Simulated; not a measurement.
# F12Ba2Pb2, a composed functional: a self-consistent calculation at fixed positions

Program: an electronic-structure code (development build), plane waves with its own PAW datasets. The cell is a slab in vacuum. It was generated, and needn't be a real material.

## Input

Lengths are in Å, energies in eV and positions fractional. Keys for the starting density, mixing and convergence are left out.

```yaml
crystal:
  lattice:
    - [4.951936, 0.0, 0.0]
    - [0.008971, -7.343857, 0.0]
    - [0.0, 0.0, 18.369645]
  atoms:
    - { symbol: F, position: [0.229656, 0.940744, 0.074722] }
    - { symbol: F, position: [0.102125, 0.433769, 0.251141] }
    - { symbol: F, position: [0.760825, 0.144627, 0.149246] }
    - { symbol: F, position: [0.644149, 0.645218, 0.325502] }
    - { symbol: F, position: [0.225059, 0.350548, 0.07503] }
    - { symbol: F, position: [0.10069, 0.84884, 0.250605] }
    - { symbol: F, position: [0.709207, 0.351804, 0.027597] }
    - { symbol: F, position: [0.584718, 0.848403, 0.2035] }
    - { symbol: F, position: [0.706795, 0.937562, 0.027251] }
    - { symbol: F, position: [0.594687, 0.435013, 0.204123] }
    - { symbol: F, position: [0.048983, 0.645788, 0.131958] }
    - { symbol: F, position: [0.936242, 0.140765, 0.308647] }
    - { symbol: Ba, position: [0.469434, 0.649168, 0.053838] }
    - { symbol: Ba, position: [0.34808, 0.14166, 0.228045] }
    - { symbol: Pb, position: [0.9622, 0.147029, 0.052103] }
    - { symbol: Pb, position: [0.843193, 0.644106, 0.229042] }
kpoints:
  mp_grid: { grid: [4, 3, 1], shift: [0.0, 0.0, 0.0] }
magnetization:
  spin_polarized: false
scf:
  occupations: { method: fermi_dirac, width: 0.0161 }
  lower_state_search: "off"
hamiltonian:
  pseudopotentials: { kind: paw }
  xc: { exchange: { rpw86: 0.44, slater: 0.56 }, correlation: lyp }
basis:
  ecutwfc: 420
```

## Result

- Free energy: -44674.3072 eV per cell, -2792.1442 eV per atom (its zero depends on the PAW datasets)
- Energy extrapolated to zero smearing: -44674.2988 eV per cell
- Valence electrons: 132
- k-points at the start of the run: 7
- Spin: not polarised

Electrons near each atom are the smooth valence density's integral over a sphere (radii in Å: F 0.96, Ba 1.40, Pb 1.40). The spheres may overlap, only waves up to 11 Å⁻¹ are summed, and the values aren't ionic charges.

| Atom | Electrons |
|---|---|
| F 1 | 6.68 |
| F 2 | 6.67 |
| F 3 | 6.69 |
| F 4 | 6.63 |
| F 5 | 6.68 |
| F 6 | 6.69 |
| F 7 | 6.70 |
| F 8 | 6.70 |
| F 9 | 6.69 |
| F 10 | 6.70 |
| F 11 | 6.70 |
| F 12 | 6.49 |
| Ba 13 | 7.35 |
| Ba 14 | 7.38 |
| Pb 15 | 12.37 |
| Pb 16 | 12.48 |

Long-wave Fourier components of the smooth valence density, as the integral over the cell of the density times exp(-iG·r), in electrons:

| h k l | d, Å | Re | Im |
|---|---|---|---|
| 0 0 1 | 18.370 | 58.0 | -90.3 |
| 0 0 2 | 9.185 | -19.9 | -45.1 |
| 0 1 0 | 7.344 | 0.33 | -0.06 |
| 0 1 1 | 6.819 | 11.4 | -3.42 |
| 0 1 -1 | 6.819 | 0.41 | -11.6 |
| 0 0 3 | 6.123 | 7.55 | 1.25 |
| 0 1 2 | 5.736 | 6.97 | -16.1 |
| 0 1 -2 | 5.736 | 13.9 | -10.8 |
| 1 0 0 | 4.952 | 12.6 | 16.0 |
| 1 0 1 | 4.781 | 13.0 | -6.57 |
| 1 0 -1 | 4.781 | -6.57 | 14.2 |
| 0 1 3 | 4.703 | -5.86 | -15.3 |
| 0 1 -3 | 4.703 | 16.4 | 2.08 |
| 0 0 4 | 4.592 | 28.4 | -23.8 |

This state isn't known to be the ground state.
